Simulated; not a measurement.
# Mn4Sr2Ru2, PBE +U: a self-consistent calculation at fixed positions

Program: an electronic-structure code (development build), plane waves with its own PAW datasets. The cell is a known structure type with other elements put in, then strained and with its atoms displaced. It was generated, and needn't be a real material.

## Input

Lengths are in Å, energies in eV and positions fractional. Keys for the starting density, mixing and convergence are left out.

```yaml
crystal:
  lattice:
    - [4.187124, 0.107748, 0.069448]
    - [1.863094, -9.073544, 0.279339]
    - [-0.068688, 0.113111, -4.147118]
  atoms:
    - { symbol: Mn, position: [0.073242, 0.919905, 0.74333], spin: 4.5, spin_axis: [0.43792, 0.03636, -0.89828] }
    - { symbol: Mn, position: [0.975395, 0.050995, 0.253381], spin: 4.5, spin_axis: [0.45593, -0.01272, 0.88992] }
    - { symbol: Sr, position: [0.393073, 0.247233, 0.768845] }
    - { symbol: Sr, position: [0.649375, 0.78154, 0.211342] }
    - { symbol: Mn, position: [0.699386, 0.476724, 0.754699], spin: 4.5, spin_axis: [0.43792, 0.03636, -0.89828] }
    - { symbol: Mn, position: [0.247323, 0.493459, 0.284473], spin: 4.5, spin_axis: [0.45593, -0.01272, 0.88992] }
    - { symbol: Ru, position: [0.143387, 0.670361, 0.767661], spin: 2, spin_axis: [0.43792, 0.03636, -0.89828] }
    - { symbol: Ru, position: [0.820653, 0.345463, 0.289891], spin: 2, spin_axis: [0.45593, -0.01272, 0.88992] }
kpoints:
  mp_grid: { grid: [5, 2, 4], shift: [0.0, 0.5, 0.5] }
magnetization:
  noncollinear: true
  spin_orbit: false
scf:
  occupations: { method: fermi_dirac }
hamiltonian:
  pseudopotentials: { kind: paw }
  xc: pbe
  hubbard:
    sites: [{ species: Mn, l: d, u_eff: 5.04 }]
    projectors: all-electron-ortho-atomic
basis:
  ecutwfc: 420
```

## Result

- Free energy: -34428.2757 eV per cell, -4303.5345 eV per atom (its zero depends on the PAW datasets)
- Energy extrapolated to zero smearing: -34428.1972 eV per cell
- Valence electrons: 112
- k-points at the start of the run: 40
- Spin: spinor wavefunctions
- Total spin moment of the cell: about (0.1, 0.0, 0.2) μB

Electrons near each atom are the smooth valence density's integral over a sphere (radii in Å: Mn 1.40, Sr 1.40, Ru 1.40). The spheres may overlap, only waves up to 11 Å⁻¹ are summed, and the values aren't ionic charges. The spin moments are the program's own, under a smooth weight round each atom that overlaps its neighbours', so an atom can show some of a neighbour's spin and they needn't add up to the total.

| Atom | Electrons | Spin moment (x, y, z), μB |
|---|---|---|
| Mn 1 | 14.47 | -0.21, 0.10, -3.81 |
| Mn 2 | 14.14 | 0.22, -0.10, 4.01 |
| Sr 3 | 8.26 | 0.00, 0.00, -0.03 |
| Sr 4 | 8.24 | 0.00, 0.00, 0.01 |
| Mn 5 | 14.56 | -0.03, 0.11, -3.91 |
| Mn 6 | 14.42 | 0.12, -0.11, 3.95 |
| Ru 7 | 15.35 | 0.00, 0.00, 0.02 |
| Ru 8 | 15.52 | 0.00, 0.00, -0.09 |

Eigenvalues of the Hubbard occupation matrices (spin and orbital together):

- Mn 1 3d: 0.03 0.04 0.09 0.18 0.18 0.97 0.97 0.98 0.98 0.99
- Mn 2 3d: 0.03 0.04 0.04 0.10 0.15 0.98 0.98 0.99 0.99 0.99
- Mn 5 3d: 0.06 0.07 0.12 0.13 0.14 0.97 0.97 0.98 0.99 0.99
- Mn 6 3d: 0.07 0.09 0.09 0.10 0.11 0.97 0.98 0.98 0.98 0.99

Long-wave Fourier components of the smooth valence density, as its integral over the cell times exp(-iG·r), in electrons:

| h k l | d, Å | Re | Im |
|---|---|---|---|
| 0 1 0 | 9.108 | -16.2 | 0.35 |
| 0 2 0 | 4.554 | 16.3 | 11.3 |
| 0 0 1 | 4.141 | -2.43 | 0.73 |
| 1 0 0 | 4.122 | 23.3 | -1.46 |
| 1 1 0 | 4.029 | 29.6 | 2.64 |
| 0 1 -1 | 3.851 | 18.9 | 5.34 |
| 0 1 1 | 3.693 | -13.0 | 2.92 |
| 1 -1 0 | 3.531 | 3.84 | -7.91 |
| 1 2 0 | 3.362 | -2.22 | -3.30 |
| 0 2 -1 | 3.152 | -6.01 | 2.13 |
| 0 3 0 | 3.036 | 3.32 | -6.01 |
| 0 2 1 | 2.983 | -1.76 | -8.20 |
| 1 1 -1 | 2.957 | 2.68 | -4.93 |
| 1 0 -1 | 2.954 | -10.8 | 3.44 |

This state isn't known to be the ground state.
